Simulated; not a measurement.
# Si6V10, PBE: a self-consistent calculation at fixed positions

Program: an electronic-structure code (development build), plane waves with its own PAW datasets. The cell is a known structure type with other elements put in, then strained and with its atoms displaced. It was generated, and needn't be a real material.

## Input

Lengths are in Å, energies in eV and positions fractional. Keys for the starting density, mixing and convergence are left out.

```yaml
crystal:
  lattice:
    - [-0.046908, 6.355013, 0.032542]
    - [6.373893, -0.046908, 0.011156]
    - [3.153134, 3.123835, -5.894767]
  atoms:
    - { symbol: Si, position: [0.902703, 0.385461, 0.997727] }
    - { symbol: Si, position: [0.409849, 0.146386, 0.927287] }
    - { symbol: Si, position: [0.124677, 0.617262, 0.979637] }
    - { symbol: Si, position: [0.59563, 0.88738, 0.991011] }
    - { symbol: V, position: [0.97373, 0.976266, 0.029852] }
    - { symbol: V, position: [0.493481, 0.48481, 0.006299] }
    - { symbol: V, position: [0.792615, 0.270206, 0.729374] }
    - { symbol: V, position: [0.283248, 0.45632, 0.782868] }
    - { symbol: V, position: [0.482262, 0.991966, 0.719714] }
    - { symbol: V, position: [0.007619, 0.806997, 0.702826] }
    - { symbol: V, position: [0.690223, 0.507788, 0.29448] }
    - { symbol: V, position: [0.209874, 0.687865, 0.281786] }
    - { symbol: V, position: [0.973973, 0.195565, 0.291104] }
    - { symbol: V, position: [0.517024, 0.052388, 0.287445] }
    - { symbol: Si, position: [0.24436, 0.2141, 0.519972] }
    - { symbol: Si, position: [0.730713, 0.779988, 0.459322] }
kpoints:
  mp_grid: { grid: [3, 3, 3], shift: [0.5, 0.0, 0.0] }
magnetization:
  spin_polarized: false
scf:
  occupations: { method: fermi_dirac }
  lower_state_search: "off"
hamiltonian:
  pseudopotentials: { kind: paw }
  xc: pbe
basis:
  ecutwfc: 420
```

## Result

- Free energy: -32937.2200 eV per cell, -2058.5762 eV per atom (its zero depends on the PAW datasets)
- Energy extrapolated to zero smearing: -32937.0036 eV per cell
- Valence electrons: 154
- k-points at the start of the run: 14
- Spin: not polarised

Electrons near each atom are the smooth valence density's integral over a sphere (radii in Å: Si 1.40, V 1.40). The spheres may overlap, only waves up to 11 Å⁻¹ are summed, and the values aren't ionic charges.

| Atom | Electrons |
|---|---|
| Si 1 | 4.57 |
| Si 2 | 4.75 |
| Si 3 | 4.63 |
| Si 4 | 4.33 |
| V 5 | 12.27 |
| V 6 | 12.24 |
| V 7 | 12.38 |
| V 8 | 12.88 |
| V 9 | 12.62 |
| V 10 | 12.15 |
| V 11 | 12.10 |
| V 12 | 11.99 |
| V 13 | 12.26 |
| V 14 | 12.18 |
| Si 15 | 3.43 |
| Si 16 | 3.41 |

Long-wave Fourier components of the smooth valence density, as its integral over the cell times exp(-iG·r), in electrons:

| h k l | d, Å | Re | Im |
|---|---|---|---|
| 0 0 1 | 5.916 | 12.7 | -0.71 |
| 1 0 0 | 5.622 | -1.53 | 1.71 |
| 0 1 0 | 5.620 | 2.57 | -6.23 |
| 0 1 1 | 5.603 | -4.43 | 2.09 |
| 1 0 1 | 5.574 | 4.39 | -4.11 |
| 1 -1 0 | 4.534 | -7.41 | 0.26 |
| 1 1 1 | 4.467 | -4.39 | 1.07 |
| 1 -1 -1 | 3.607 | 16.6 | 5.85 |
| 1 -1 1 | 3.590 | 17.4 | 2.94 |
| 1 1 0 | 3.582 | 20.2 | 9.83 |
| 1 1 2 | 3.548 | 7.75 | -5.24 |
| 1 0 -1 | 3.367 | -6.20 | -2.43 |
| 0 1 -1 | 3.359 | -6.51 | -2.49 |
| 0 1 2 | 3.349 | 3.62 | -5.13 |

This state isn't known to be the ground state.
